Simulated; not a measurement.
# Pt2Ce2, PBE: a self-consistent calculation at fixed positions

Program: an electronic-structure code (development build), plane waves with its own PAW datasets. The cell is strained, with displaced atoms. It was generated, and needn't be a real material.

## Input

Lengths are in Å, energies in eV and positions fractional. Keys for the starting density, mixing and convergence are left out.

```yaml
crystal:
  lattice:
    - [3.851576, -0.015581, 0.006019]
    - [1.947542, -5.40225, 0.001087]
    - [-0.006998, -0.001601, -4.487233]
  atoms:
    - { symbol: Pt, position: [0.449419, 0.154401, 0.73601] }
    - { symbol: Pt, position: [0.54867, 0.806578, 0.277144] }
    - { symbol: Ce, position: [0.134413, 0.726958, 0.748679] }
    - { symbol: Ce, position: [0.914423, 0.258048, 0.240779] }
kpoints:
  mp_grid: { grid: [5, 4, 4], shift: [0.0, 0.0, 0.0] }
magnetization:
  spin_polarized: false
scf:
  occupations: { method: tetrahedron }
  lower_state_search: "off"
hamiltonian:
  pseudopotentials: { kind: paw }
  xc: pbe
basis:
  ecutwfc: 420
```

## Result

- Free energy: -38201.2110 eV per cell, -9550.3027 eV per atom (its zero depends on the PAW datasets)
- Valence electrons: 60
- k-points at the start of the run: 42
- Spin: not polarised

Electrons near each atom are the smooth valence density's integral over a sphere (radii in Å: Pt 1.40, Ce 1.40). The spheres may overlap, only waves up to 11 Å⁻¹ are summed, and the values aren't ionic charges.

| Atom | Electrons |
|---|---|
| Pt 1 | 17.06 |
| Pt 2 | 17.09 |
| Ce 3 | 9.42 |
| Ce 4 | 9.40 |

Long-wave Fourier components of the smooth valence density, as its integral over the cell times exp(-iG·r), in electrons:

| h k l | d, Å | Re | Im |
|---|---|---|---|
| 0 1 0 | 5.394 | 12.3 | 1.64 |
| 0 0 1 | 4.487 | -3.32 | 0.17 |
| 1 1 0 | 3.637 | -11.1 | -3.04 |
| 1 0 0 | 3.618 | -15.0 | -1.59 |
| 0 1 1 | 3.451 | 8.82 | 0.73 |
| 0 1 -1 | 3.449 | -11.5 | -3.62 |
| 1 1 -1 | 2.829 | 22.8 | 1.80 |
| 1 1 1 | 2.821 | -19.0 | -0.60 |
| 1 0 -1 | 2.821 | -8.66 | 0.76 |
| 1 0 1 | 2.812 | 13.9 | -0.94 |
| 0 2 0 | 2.697 | -18.3 | -3.44 |
| 1 2 0 | 2.639 | -0.74 | 1.81 |
| 1 -1 0 | 2.618 | -7.86 | 1.33 |
| 0 2 1 | 2.312 | 14.6 | 2.95 |

This state isn't known to be the ground state.
